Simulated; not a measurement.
# MgIn2, PBE: a self-consistent calculation at fixed positions

Program: an electronic-structure code (development build), plane waves with its own PAW datasets. The cell is a crystal's, with a point defect. It was generated, and needn't be a real material.

## Input

Lengths are in Å, energies in eV and positions fractional. Keys for the starting density, mixing and convergence are left out.

```yaml
crystal:
  lattice:
    - [4.655353, -0.101064, 0.004851]
    - [-0.101064, 4.688013, 0.005009]
    - [0.004652, 0.004803, 4.297669]
  atoms:
    - { symbol: Mg, position: [0.983836, 0.466264, 0.556019] }
    - { symbol: In, position: [0.999127, 0.027871, 0.962694] }
    - { symbol: In, position: [0.457473, 0.575363, 0.997879] }
kpoints:
  mp_grid: { grid: [4, 4, 4], shift: [0.5, 0.0, 0.5] }
magnetization:
  spin_polarized: false
scf:
  occupations: { method: fermi_dirac, width: 0.0108 }
  lower_state_search: "off"
hamiltonian:
  pseudopotentials: { kind: paw }
  xc: pbe
basis:
  ecutwfc: 420
```

## Result

- Free energy: -13118.8188 eV per cell, -4372.9396 eV per atom (its zero depends on the PAW datasets)
- Energy extrapolated to zero smearing: -13118.8185 eV per cell
- Valence electrons: 36
- k-points at the start of the run: 32
- Spin: not polarised

Electrons near each atom are the smooth valence density's integral over a sphere (radii in Å: Mg 1.40, In 1.40). The spheres may overlap, only waves up to 11 Å⁻¹ are summed, and the values aren't ionic charges.

| Atom | Electrons |
|---|---|
| Mg 1 | 8.83 |
| In 2 | 11.40 |
| In 3 | 11.38 |

Long-wave Fourier components of the smooth valence density, as the integral over the cell of the density times exp(-iG·r), in electrons:

| h k l | d, Å | Re | Im |
|---|---|---|---|
| 0 1 0 | 4.685 | -7.17 | 1.08 |
| 1 0 0 | 4.652 | 8.58 | -1.76 |
| 0 0 1 | 4.298 | 11.4 | 5.19 |
| 1 -1 0 | 3.375 | 6.90 | 7.92 |
| 1 1 0 | 3.232 | 8.80 | -5.24 |
| 0 1 1 | 3.171 | 7.89 | 2.94 |
| 0 1 -1 | 3.163 | 6.25 | 4.44 |
| 1 0 1 | 3.160 | -6.82 | 1.53 |
| 1 0 -1 | 3.153 | -6.34 | -6.93 |
| 1 -1 -1 | 2.654 | 18.1 | 5.68 |
| 1 -1 1 | 2.654 | 16.9 | 4.29 |
| 1 1 1 | 2.587 | 19.5 | -1.08 |
| 1 1 -1 | 2.579 | 17.5 | 0.08 |
| 0 2 0 | 2.342 | 14.6 | -4.16 |

This state isn't known to be the ground state.
